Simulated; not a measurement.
# Mg2As2Na2, a composed functional: a self-consistent calculation at fixed positions

Program: an electronic-structure code (development build), plane waves with its own PAW datasets. The cell is a crystal's, with a point defect. It was generated, and needn't be a real material.

## Input

Lengths are in Å, energies in eV and positions fractional. Keys for the starting density, mixing and convergence are left out.

```yaml
crystal:
  lattice:
    - [4.508988, -0.023942, 0.013767]
    - [-0.023942, 4.508778, 0.104554]
    - [0.022223, 0.168772, 6.858155]
  atoms:
    - { symbol: Mg, position: [0.986294, 0.999609, 0.004843] }
    - { symbol: As, position: [0.50061, 0.498553, 0.9911] }
    - { symbol: Na, position: [0.496036, 0.99533, 0.656846] }
    - { symbol: Na, position: [0.993534, 0.500352, 0.348757] }
    - { symbol: Mg, position: [0.502469, 0.000912, 0.225085] }
    - { symbol: As, position: [0.997664, 0.506922, 0.772873] }
kpoints:
  mp_grid: { grid: [4, 4, 3], shift: [0.5, 0.5, 0.0] }
magnetization:
  spin_polarized: false
scf:
  occupations: { method: fermi_dirac, width: 0.0156 }
  lower_state_search: "off"
hamiltonian:
  pseudopotentials: { kind: paw }
  xc: { exchange: pbe, correlation: none }
basis:
  ecutwfc: 420
```

## Result

- Free energy: -16399.0752 eV per cell, -2733.1792 eV per atom (its zero depends on the PAW datasets)
- Energy extrapolated to zero smearing: -16399.0752 eV per cell
- Valence electrons: 68
- k-points at the start of the run: 24
- Spin: not polarised

Electrons near each atom are the smooth valence density's integral over a sphere (radii in Å: Mg 1.40, As 1.40, Na 1.40). The spheres may overlap, only waves up to 11 Å⁻¹ are summed, and the values aren't ionic charges.

| Atom | Electrons |
|---|---|
| Mg 1 | 8.99 |
| As 2 | 14.01 |
| Na 3 | 8.28 |
| Na 4 | 8.29 |
| Mg 5 | 9.04 |
| As 6 | 14.01 |

Long-wave Fourier components of the smooth valence density, as the integral over the cell of the density times exp(-iG·r), in electrons:

| h k l | d, Å | Re | Im |
|---|---|---|---|
| 0 0 1 | 6.852 | 16.8 | 5.20 |
| 1 0 0 | 4.509 | 0.06 | 1.19 |
| 0 1 0 | 4.505 | -8.08 | 0.66 |
| 0 1 1 | 3.850 | -4.67 | -8.43 |
| 1 0 1 | 3.778 | -3.16 | 7.04 |
| 1 0 -1 | 3.755 | -3.88 | -5.64 |
| 0 1 -1 | 3.684 | -3.17 | 7.88 |
| 0 0 2 | 3.426 | -4.38 | 1.64 |
| 1 -1 0 | 3.204 | -13.6 | -0.33 |
| 1 1 0 | 3.170 | -13.5 | 0.53 |
| 1 -1 -1 | 2.936 | 21.4 | 3.26 |
| 1 1 1 | 2.920 | 21.8 | -1.62 |
| 1 -1 1 | 2.870 | 22.0 | -2.10 |
| 1 1 -1 | 2.836 | 21.4 | 3.66 |

This state isn't known to be the ground state.
